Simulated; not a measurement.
# CrF3Cs, r2SCAN +U: a self-consistent calculation at fixed positions

Program: an electronic-structure code (development build), plane waves with its own PAW datasets. The cell is a known structure type with other elements put in, at an estimated volume. It was generated, and needn't be a real material.

## Input

Lengths are in Å, energies in eV and positions fractional. Keys for the starting density, mixing and convergence are left out.

```yaml
crystal:
  lattice:
    - [4.32397379, 0.0, 0.0]
    - [0.0, 4.32397379, 0.0]
    - [0.0, 0.0, 4.32397379]
  atoms:
    - { symbol: Cr, position: [0.0, 0.0, 0.0], spin: 4.0 }
    - { symbol: F, position: [0.5, 0.0, 0.0] }
    - { symbol: F, position: [0.0, 0.5, 0.0] }
    - { symbol: F, position: [0.0, 0.0, 0.5] }
    - { symbol: Cs, position: [0.5, 0.5, 0.5] }
kpoints:
  mp_grid: { grid: [4, 4, 4], shift: [0.5, 0.5, 0.5] }
magnetization:
  spin_polarized: true
scf:
  occupations: { method: fermi_dirac, width: 0.0266 }
hamiltonian:
  pseudopotentials: { kind: paw }
  xc: r2scan
  hubbard:
    projectors: all-electron-ortho-atomic
    sites: [{ species: Cr, l: d, u_eff: 4.59 }]
basis:
  ecutwfc: 500
```

## Result

- Free energy: -11502.1176 eV per cell, -2300.4235 eV per atom (its zero depends on the PAW datasets)
- Energy extrapolated to zero smearing: -11502.1176 eV per cell
- Valence electrons: 44
- k-points at the start of the run: 32 (the crystal's symmetry wasn't imposed)
- Spin: collinear
- Total spin moment of the cell: about 4.0 μB

Electrons near each atom are the smooth valence density's integral over a sphere (radii in Å: Cr 1.40, F 0.96, Cs 1.40). The spheres may overlap, only waves up to 11 Å⁻¹ are summed, and the values aren't ionic charges. The spin moments are the program's own, from other spheres that don't overlap.

| Atom | Electrons | Spin moment, μB |
|---|---|---|
| Cr 1 | 12.89 | 3.34 |
| F 2 | 6.74 | 0.00 |
| F 3 | 6.75 | 0.03 |
| F 4 | 6.75 | 0.03 |
| Cs 5 | 6.73 | 0.00 |

Eigenvalues of the Hubbard occupation matrices (spin up; spin down):

- Cr 1 3d: 0.11 0.98 0.99 0.99 0.99; 0.03 0.03 0.03 0.07 0.08

Long-wave Fourier components of the smooth valence density, as the integral over the cell of the density times exp(-iG·r), in electrons:

| h k l | d, Å | Re | Im |
|---|---|---|---|
| 0 0 1 | 4.324 | 12.2 | 0.00 |
| 0 1 0 | 4.324 | 12.2 | 0.00 |
| 1 0 0 | 4.324 | 12.3 | 0.00 |
| 0 1 1 | 3.058 | 6.84 | 0.00 |
| 0 1 -1 | 3.058 | 6.84 | 0.00 |
| 1 0 1 | 3.058 | 6.94 | 0.00 |
| 1 0 -1 | 3.058 | 6.94 | 0.00 |
| 1 1 0 | 3.058 | 6.94 | 0.00 |
| 1 -1 0 | 3.058 | 6.94 | 0.00 |
| 1 1 1 | 2.496 | -8.40 | 0.00 |
| 1 1 -1 | 2.496 | -8.40 | 0.00 |
| 1 -1 1 | 2.496 | -8.40 | 0.00 |
| 1 -1 -1 | 2.496 | -8.40 | 0.00 |
| 0 0 2 | 2.162 | 21.3 | 0.00 |

This state isn't known to be the ground state.
